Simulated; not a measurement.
# Se6Mo6Ag, PBE: a self-consistent calculation at fixed positions

Program: an electronic-structure code (development build), plane waves with its own PAW datasets. The cell is a known structure type with other elements put in, then strained and with its atoms displaced. It was generated, and needn't be a real material.

## Input

Lengths are in Å, energies in eV and positions fractional. Keys for the starting density, mixing and convergence are left out.

```yaml
crystal:
  lattice:
    - [0.000316, 4.301013, 0.000349]
    - [8.18259, -2.149905, 0.001435]
    - [4.116579, -0.000307, -7.508653]
  atoms:
    - { symbol: Se, position: [0.888525, 0.771871, 0.643616] }
    - { symbol: Se, position: [0.107289, 0.228137, 0.354034] }
    - { symbol: Mo, position: [0.70256, 0.430329, 0.690309] }
    - { symbol: Mo, position: [0.279721, 0.570587, 0.310562] }
    - { symbol: Ag, position: [0.013484, 0.007898, 0.991297] }
    - { symbol: Mo, position: [0.856775, 0.702405, 0.367404] }
    - { symbol: Mo, position: [0.1523, 0.308439, 0.622108] }
    - { symbol: Se, position: [0.821181, 0.638321, 0.092248] }
    - { symbol: Se, position: [0.181316, 0.371415, 0.904536] }
    - { symbol: Se, position: [0.531915, 0.075196, 0.75255] }
    - { symbol: Se, position: [0.456405, 0.920073, 0.254332] }
    - { symbol: Mo, position: [0.678474, 0.362159, 0.433982] }
    - { symbol: Mo, position: [0.320657, 0.636376, 0.563138] }
kpoints:
  mp_grid: { grid: [5, 3, 3], shift: [0.5, 0.0, 0.5] }
magnetization:
  spin_polarized: false
scf:
  occupations: { method: fermi_dirac }
  lower_state_search: "off"
hamiltonian:
  pseudopotentials: { kind: paw }
  xc: pbe
basis:
  ecutwfc: 420
```

## Result

- Free energy: -70144.6753 eV per cell, -5395.7443 eV per atom (its zero depends on the PAW datasets)
- Energy extrapolated to zero smearing: -70144.6164 eV per cell
- Valence electrons: 199
- k-points at the start of the run: 23
- Spin: not polarised

Electrons near each atom are the smooth valence density's integral over a sphere (radii in Å: Se 1.40, Mo 1.40, Ag 1.40). The spheres may overlap, only waves up to 11 Å⁻¹ are summed, and the values aren't ionic charges.

| Atom | Electrons |
|---|---|
| Se 1 | 15.12 |
| Se 2 | 15.13 |
| Mo 3 | 13.21 |
| Mo 4 | 13.27 |
| Ag 5 | 18.05 |
| Mo 6 | 13.25 |
| Mo 7 | 13.32 |
| Se 8 | 15.09 |
| Se 9 | 15.09 |
| Se 10 | 15.13 |
| Se 11 | 15.19 |
| Mo 12 | 13.19 |
| Mo 13 | 13.29 |

Long-wave Fourier components of the smooth valence density, as its integral over the cell times exp(-iG·r), in electrons:

| h k l | d, Å | Re | Im |
|---|---|---|---|
| 0 0 1 | 7.510 | -26.1 | 0.33 |
| 0 1 1 | 7.195 | 49.6 | -0.13 |
| 0 1 0 | 7.176 | -19.1 | 0.40 |
| 0 1 2 | 4.277 | 17.6 | 1.18 |
| 0 1 -1 | 4.264 | 4.09 | -0.64 |
| 1 0 0 | 4.120 | 19.4 | -2.66 |
| 1 -1 0 | 4.120 | 18.2 | -0.74 |
| 0 2 1 | 4.091 | 22.7 | 0.69 |
| 1 -1 -1 | 3.843 | 6.60 | -2.72 |
| 1 0 1 | 3.842 | 7.77 | -1.61 |
| 0 0 2 | 3.755 | -7.74 | 3.01 |
| 0 2 2 | 3.598 | -12.2 | 1.00 |
| 0 2 0 | 3.588 | -3.23 | 0.03 |
| 1 0 -1 | 3.419 | 17.0 | 0.59 |

This state isn't known to be the ground state.
